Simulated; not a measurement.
# BC2N, a composed functional: a self-consistent calculation at fixed positions

Program: an electronic-structure code (development build), plane waves with its own PAW datasets. The cell matches entry 1525964 of the Crystallography Open Database, at 1.028 times its volume per atom.

## Input

Lengths are in Å, energies in eV and positions fractional. Keys for the starting density, mixing and convergence are left out.

```yaml
crystal:
  lattice:
    - [2.551044, 0.0, 0.0]
    - [0.0, 2.52521, 0.0]
    - [0.0, 0.0, 3.619798]
  atoms:
    - { symbol: B, position: [0.5, 0.0, 0.124] }
    - { symbol: C, position: [0.0, 0.0, 0.866] }
    - { symbol: C, position: [0.0, 0.5, 0.631] }
    - { symbol: "N", position: [0.5, 0.5, 0.38] }
kpoints:
  mp_grid: { grid: [7, 7, 5], shift: [0.0, 0.0, 0.5] }
magnetization:
  spin_polarized: false
scf:
  occupations: { method: fermi_dirac }
  lower_state_search: "off"
hamiltonian:
  pseudopotentials: { kind: paw }
  xc: { exchange: r2scan, correlation: pbe }
basis:
  ecutwfc: 500
```

## Result

- Free energy: -1045.8865 eV per cell, -261.4716 eV per atom (its zero depends on the PAW datasets)
- Energy extrapolated to zero smearing: -1045.8865 eV per cell
- Valence electrons: 16
- k-points at the start of the run: 48
- Spin: not polarised

Electrons near each atom are the smooth valence density's integral over a sphere (radii in Å: B 1.15, C 1.06, N 1.02). The spheres may overlap, only waves up to 11 Å⁻¹ are summed, and the values aren't ionic charges.

| Atom | Electrons |
|---|---|
| B 1 | 4.31 |
| C 2 | 4.79 |
| C 3 | 4.57 |
| N 4 | 5.47 |

Long-wave Fourier components of the smooth valence density, as the integral over the cell of the density times exp(-iG·r), in electrons:

| h k l | d, Å | Re | Im |
|---|---|---|---|
| 0 0 1 | 3.620 | -1.31 | 0.26 |
| 1 0 0 | 2.551 | -0.12 | 0.00 |
| 0 1 0 | 2.525 | -1.49 | 0.00 |
| 1 0 1 | 2.085 | 1.29 | 4.10 |
| 1 0 -1 | 2.085 | 1.29 | -4.10 |
| 0 1 1 | 2.071 | 3.98 | 1.23 |
| 0 1 -1 | 2.071 | 3.98 | -1.23 |
| 0 0 2 | 1.810 | -0.09 | 1.46 |
| 1 1 0 | 1.795 | 1.44 | 0.00 |
| 1 -1 0 | 1.795 | 1.44 | 0.00 |
| 1 1 1 | 1.608 | -0.22 | -0.82 |
| 1 1 -1 | 1.608 | -0.22 | 0.82 |
| 1 -1 1 | 1.608 | -0.22 | -0.82 |
| 1 -1 -1 | 1.608 | -0.22 | 0.82 |

This state isn't known to be the ground state.
